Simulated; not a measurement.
# Se4Te2, HSE06: a self-consistent calculation at fixed positions

Program: an electronic-structure code (development build), plane waves with its own PAW datasets. The cell is a known structure type with other elements put in, then strained and with its atoms displaced. It was generated, and needn't be a real material.

## Input

Lengths are in Å, energies in eV and positions fractional. Keys for the starting density, mixing and convergence are left out.

```yaml
crystal:
  lattice:
    - [4.134948, -0.035733, 0.049223]
    - [-0.035733, 4.126204, 0.121465]
    - [0.100574, 0.248179, 8.610614]
  atoms:
    - { symbol: Se, position: [0.987313, 0.000367, 0.00645] }
    - { symbol: Se, position: [0.512992, 0.499773, 0.004641] }
    - { symbol: Se, position: [0.503956, 0.000238, 0.623396] }
    - { symbol: Se, position: [0.992224, 0.489827, 0.371563] }
    - { symbol: Te, position: [0.487882, 0.004313, 0.269896] }
    - { symbol: Te, position: [0.006378, 0.479342, 0.730244] }
kpoints:
  mp_grid: { grid: [3, 3, 1], shift: [0, 0, 0] }
magnetization:
  spin_polarized: false
scf:
  occupations: { method: fermi_dirac }
hamiltonian:
  pseudopotentials: { kind: paw }
  xc: hse06
basis:
  ecutwfc: 420
```

## Result

The hybrid ran on the mesh above. Its free energy and density were then corrected to a 4×5×2 mesh, by adding the change that a PBE run showed between the two meshes.

- Free energy: -35847.8168 eV per cell, -5974.6361 eV per atom (its zero depends on the PAW datasets)
- Valence electrons: 96
- k-points at the start of the run: 5
- Spin: not polarised

Electrons near each atom are the smooth valence density's integral over a sphere (radii in Å: Se 1.40, Te 1.40). The spheres may overlap, only waves up to 11 Å⁻¹ are summed, and the values aren't ionic charges.

| Atom | Electrons |
|---|---|
| Se 1 | 14.78 |
| Se 2 | 14.78 |
| Se 3 | 14.76 |
| Se 4 | 14.78 |
| Te 5 | 13.79 |
| Te 6 | 13.79 |

Long-wave Fourier components of the smooth valence density, as its integral over the cell times exp(-iG·r), in electrons:

| h k l | d, Å | Re | Im |
|---|---|---|---|
| 0 0 1 | 8.598 | 5.27 | -1.38 |
| 0 0 2 | 4.299 | 2.56 | -1.80 |
| 1 0 0 | 4.134 | 0.03 | 1.65 |
| 0 1 0 | 4.120 | 0.10 | -2.69 |
| 0 1 1 | 3.804 | 0.24 | -3.65 |
| 1 0 1 | 3.761 | 0.18 | 5.58 |
| 1 0 -1 | 3.691 | 0.38 | -2.50 |
| 0 1 -1 | 3.634 | -0.85 | 4.83 |
| 0 1 2 | 3.066 | 1.04 | -16.1 |
| 1 0 2 | 3.017 | -0.78 | 19.6 |
| 1 -1 0 | 2.945 | -18.1 | 1.00 |
| 1 0 -2 | 2.944 | -0.66 | -13.9 |
| 1 1 0 | 2.892 | -17.9 | -2.18 |
| 0 1 -2 | 2.891 | 0.15 | 18.3 |

This state isn't known to be the ground state.
